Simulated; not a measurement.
# Er4Ge8, PBE: a self-consistent calculation at fixed positions

Program: an electronic-structure code (development build), plane waves with its own PAW datasets. The cell is a known structure type with other elements put in, at an estimated volume. It was generated, and needn't be a real material.

## Input

Lengths are in Å, energies in eV and positions fractional. Keys for the starting density, mixing and convergence are left out.

```yaml
crystal:
  lattice:
    - [0.0, 8.21729556, 0.0]
    - [4.10864778, 0.0, 0.0]
    - [2.05432389, 2.05432389, -7.41379433]
  atoms:
    - { symbol: Er, position: [0.0, 0.0, 0.0], spin: 3.0 }
    - { symbol: Er, position: [0.5, 0.0, 0.0], spin: -3.0 }
    - { symbol: Er, position: [0.375, 0.25, 0.5], spin: 3.0 }
    - { symbol: Er, position: [0.875, 0.25, 0.5], spin: -3.0 }
    - { symbol: Ge, position: [0.205, 0.41, 0.18] }
    - { symbol: Ge, position: [0.705, 0.41, 0.18] }
    - { symbol: Ge, position: [0.08, 0.66, 0.68] }
    - { symbol: Ge, position: [0.58, 0.66, 0.68] }
    - { symbol: Ge, position: [0.17, 0.84, 0.32] }
    - { symbol: Ge, position: [0.67, 0.84, 0.32] }
    - { symbol: Ge, position: [0.295, 0.59, 0.82] }
    - { symbol: Ge, position: [0.795, 0.59, 0.82] }
kpoints:
  mp_grid: { grid: [3, 5, 3], shift: [0.5, 0.5, 0.0] }
magnetization:
  spin_polarized: true
scf:
  occupations: { method: fermi_dirac }
hamiltonian:
  pseudopotentials: { kind: paw }
  xc: pbe
basis:
  ecutwfc: 420
```

## Result

- Free energy: -82713.1554 eV per cell, -6892.7630 eV per atom (its zero depends on the PAW datasets)
- Energy extrapolated to zero smearing: -82712.8446 eV per cell
- Valence electrons: 200
- k-points at the start of the run: 23
- Spin: collinear
- Total spin moment of the cell: about 0.0 μB

Electrons near each atom are the smooth valence density's integral over a sphere (radii in Å: Er 1.40, Ge 1.40). The spheres may overlap, only waves up to 11 Å⁻¹ are summed, and the values aren't ionic charges. The spin moments are the program's own, from other spheres that don't overlap.

| Atom | Electrons | Spin moment, μB |
|---|---|---|
| Er 1 | 19.99 | 2.48 |
| Er 2 | 19.99 | -2.48 |
| Er 3 | 19.99 | 2.48 |
| Er 4 | 19.99 | -2.48 |
| Ge 5 | 13.26 | 0.00 |
| Ge 6 | 13.26 | 0.00 |
| Ge 7 | 13.26 | 0.00 |
| Ge 8 | 13.26 | 0.00 |
| Ge 9 | 13.26 | 0.00 |
| Ge 10 | 13.26 | 0.00 |
| Ge 11 | 13.26 | 0.00 |
| Ge 12 | 13.26 | 0.00 |

Long-wave Fourier components of the smooth valence density, as the integral over the cell of the density times exp(-iG·r), in electrons:

| h k l | d, Å | Re | Im |
|---|---|---|---|
| 0 1 0 | 3.959 | -3.75 | 3.75 |
| 0 1 1 | 3.959 | -3.75 | -3.75 |
| 2 0 0 | 3.959 | -3.74 | -3.74 |
| 2 0 1 | 3.959 | -3.74 | 3.74 |
| 0 0 2 | 3.707 | 10.2 | 0.00 |
| 0 1 2 | 3.159 | 34.8 | -34.8 |
| 0 1 -1 | 3.159 | 34.8 | 34.8 |
| 2 0 2 | 3.159 | 34.8 | 34.8 |
| 2 0 -1 | 3.159 | 34.8 | -34.8 |
| 2 1 0 | 2.705 | 84.7 | 0.00 |
| 2 1 2 | 2.705 | 84.7 | 0.00 |
| 2 -1 1 | 2.705 | 84.7 | 0.00 |
| 2 -1 -1 | 2.705 | 84.7 | 0.00 |
| 0 1 3 | 2.405 | 56.5 | 56.5 |

This state isn't known to be the ground state. An open f shell has many self-consistent states, and a run often ends in a higher one.
